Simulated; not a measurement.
# Nd7YBe8Si4C4, RPBE: a self-consistent calculation at fixed positions

Program: an electronic-structure code (development build), plane waves with its own PAW datasets. The cell is a crystal's, with a point defect. It was generated, and needn't be a real material.

## Input

Lengths are in Å, energies in eV and positions fractional. Keys for the starting density, mixing and convergence are left out.

```yaml
crystal:
  lattice:
    - [-3.96563, -0.011534, 8.825677]
    - [8.002255, -0.043469, 0.031721]
    - [-0.033295, 6.159079, -0.022772]
  atoms:
    - { symbol: Nd, position: [0.300332, 0.406041, 0.000213] }
    - { symbol: Nd, position: [0.317682, 0.908685, 0.981162] }
    - { symbol: Nd, position: [0.814927, 0.404479, 0.497184] }
    - { symbol: Nd, position: [0.80614, 0.902337, 0.499479] }
    - { symbol: Nd, position: [0.191259, 0.096071, 0.499434] }
    - { symbol: Nd, position: [0.181712, 0.586183, 0.500482] }
    - { symbol: "Y", position: [0.697744, 0.10185, 0.984446] }
    - { symbol: Nd, position: [0.69957, 0.598526, 0.000964] }
    - { symbol: Be, position: [0.00332, 0.252369, 0.805658] }
    - { symbol: Be, position: [0.008729, 0.765195, 0.799743] }
    - { symbol: Be, position: [0.503593, 0.241525, 0.303351] }
    - { symbol: Be, position: [0.500799, 0.743824, 0.305264] }
    - { symbol: Be, position: [0.001515, 0.251431, 0.204585] }
    - { symbol: Be, position: [0.99967, 0.751289, 0.20564] }
    - { symbol: Be, position: [0.502837, 0.251316, 0.714027] }
    - { symbol: Be, position: [0.495505, 0.747087, 0.702867] }
    - { symbol: Si, position: [0.005894, 0.004164, 0.008167] }
    - { symbol: Si, position: [0.010713, 0.506196, 0.993593] }
    - { symbol: Si, position: [0.50662, 0.005764, 0.510749] }
    - { symbol: Si, position: [0.500903, 0.507912, 0.484362] }
    - { symbol: C, position: [0.992528, 0.240404, 0.496489] }
    - { symbol: C, position: [0.998484, 0.747349, 0.49511] }
    - { symbol: C, position: [0.490934, 0.24889, 0.003171] }
    - { symbol: C, position: [0.503952, 0.75374, 0.002062] }
kpoints:
  mp_grid: { grid: [2, 3, 3], shift: [0.0, 0.5, 0.0] }
magnetization:
  spin_polarized: false
scf:
  occupations: { method: fermi_dirac }
  lower_state_search: "off"
hamiltonian:
  pseudopotentials: { kind: paw }
  xc: rpbe
basis:
  ecutwfc: 420
```

## Result

- Free energy: -59551.1582 eV per cell, -2481.2983 eV per atom (its zero depends on the PAW datasets)
- Energy extrapolated to zero smearing: -59549.1422 eV per cell
- Valence electrons: 157
- k-points at the start of the run: 10
- Spin: not polarised

Electrons near each atom are the smooth valence density's integral over a sphere (radii in Å: Nd 1.40, Y 1.40, Be 1.31, Si 1.40, C 1.06). The spheres may overlap, only waves up to 11 Å⁻¹ are summed, and the values aren't ionic charges.

| Atom | Electrons |
|---|---|
| Nd 1 | 11.53 |
| Nd 2 | 11.55 |
| Nd 3 | 11.56 |
| Nd 4 | 11.54 |
| Nd 5 | 11.53 |
| Nd 6 | 11.55 |
| Y 7 | 8.80 |
| Nd 8 | 11.52 |
| Be 9 | 2.10 |
| Be 10 | 2.09 |
| Be 11 | 2.08 |
| Be 12 | 2.13 |
| Be 13 | 2.20 |
| Be 14 | 2.19 |
| Be 15 | 2.15 |
| Be 16 | 2.13 |
| Si 17 | 3.32 |
| Si 18 | 3.29 |
| Si 19 | 3.30 |
| Si 20 | 3.30 |
| C 21 | 3.69 |
| C 22 | 3.69 |
| C 23 | 3.68 |
| C 24 | 3.65 |

Long-wave Fourier components of the smooth valence density, as its integral over the cell times exp(-iG·r), in electrons:

| h k l | d, Å | Re | Im |
|---|---|---|---|
| 1 0 0 | 8.841 | 2.92 | -2.19 |
| 0 1 0 | 7.312 | -2.25 | 0.77 |
| 1 -1 0 | 7.268 | 1.22 | -0.20 |
| 0 0 1 | 6.159 | -2.55 | 1.49 |
| 1 0 -1 | 5.071 | -29.9 | -1.73 |
| 1 0 1 | 5.036 | -28.3 | -3.62 |
| 1 1 0 | 4.764 | -3.52 | -2.15 |
| 0 1 -1 | 4.741 | -1.22 | -0.76 |
| 2 -1 0 | 4.728 | 1.11 | 2.26 |
| 1 -1 1 | 4.715 | 1.62 | -3.45 |
| 1 -1 -1 | 4.683 | 1.51 | 1.01 |
| 0 1 1 | 4.681 | -1.69 | 3.17 |
| 2 0 0 | 4.421 | -22.9 | 1.71 |
| 1 -2 0 | 4.001 | 1.88 | -1.82 |

This state isn't known to be the ground state.
